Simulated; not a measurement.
# S4InPI4Be2, r2SCAN: a self-consistent calculation at fixed positions

Program: an electronic-structure code (development build), plane waves with its own PAW datasets. The cell is a stack of two films. It was generated, and needn't be a real material.

## Input

Lengths are in Å, energies in eV and positions fractional. Keys for the starting density, mixing and convergence are left out.

```yaml
crystal:
  lattice:
    - [5.823343, 0.002976, 0.011387]
    - [2.915755, 7.952537, -0.032241]
    - [0.016184, -0.039285, 8.221936]
  atoms:
    - { symbol: S, position: [0.629046, 0.479852, 0.282014] }
    - { symbol: S, position: [0.769384, 0.106723, 0.25251] }
    - { symbol: S, position: [0.054873, 0.696632, 0.178122] }
    - { symbol: S, position: [0.222742, 0.38091, 0.057526] }
    - { symbol: In, position: [0.214992, 0.902164, 0.187394] }
    - { symbol: P, position: [0.376499, 0.532849, 0.101119] }
    - { symbol: I, position: [0.99408, 0.487542, 0.746246] }
    - { symbol: I, position: [0.714057, 0.142605, 0.616106] }
    - { symbol: I, position: [0.292671, 0.92085, 0.889695] }
    - { symbol: I, position: [0.40036, 0.733541, 0.47101] }
    - { symbol: Be, position: [0.888488, 0.214466, 0.845454] }
    - { symbol: Be, position: [0.792005, 0.434603, 0.55419] }
kpoints:
  mp_grid: { grid: [4, 3, 3], shift: [0.0, 0.5, 0.0] }
magnetization:
  spin_polarized: false
scf:
  occupations: { method: cold, width: 0.0299 }
  lower_state_search: "off"
hamiltonian:
  pseudopotentials: { kind: paw }
  xc: r2scan
basis:
  ecutwfc: 500
```

## Result

- Free energy: -40288.5716 eV per cell, -3357.3810 eV per atom (its zero depends on the PAW datasets)
- Energy extrapolated to zero smearing: -40288.5716 eV per cell
- Valence electrons: 114
- k-points at the start of the run: 19
- Spin: not polarised

Electrons near each atom are the smooth valence density's integral over a sphere (radii in Å: S 1.32, In 1.40, P 1.39, I 1.40, Be 1.31). The spheres may overlap, only waves up to 11 Å⁻¹ are summed, and the values aren't ionic charges.

| Atom | Electrons |
|---|---|
| S 1 | 5.42 |
| S 2 | 5.06 |
| S 3 | 5.67 |
| S 4 | 5.70 |
| In 5 | 11.70 |
| P 6 | 5.74 |
| I 7 | 15.19 |
| I 8 | 15.10 |
| I 9 | 15.16 |
| I 10 | 15.11 |
| Be 11 | 1.32 |
| Be 12 | 1.75 |

Long-wave Fourier components of the smooth valence density, as its integral over the cell times exp(-iG·r), in electrons:

| h k l | d, Å | Re | Im |
|---|---|---|---|
| 0 0 1 | 8.222 | -1.67 | 4.09 |
| 0 1 0 | 7.951 | 3.86 | 12.4 |
| 0 1 -1 | 5.743 | -10.0 | 4.13 |
| 0 1 1 | 5.688 | 16.9 | -1.09 |
| 1 1 0 | 5.470 | 22.7 | -13.8 |
| 1 0 0 | 5.466 | -0.65 | -16.6 |
| 1 0 1 | 4.567 | 2.85 | -13.8 |
| 1 1 1 | 4.555 | -8.86 | -23.6 |
| 1 1 -1 | 4.553 | -12.8 | 16.3 |
| 1 0 -1 | 4.537 | 20.7 | -32.2 |
| 0 0 2 | 4.111 | -9.39 | -9.39 |
| 0 2 0 | 3.975 | 11.3 | 4.05 |
| 1 2 0 | 3.922 | 47.4 | 1.95 |
| 1 -1 0 | 3.918 | -40.6 | 1.80 |

This state isn't known to be the ground state.
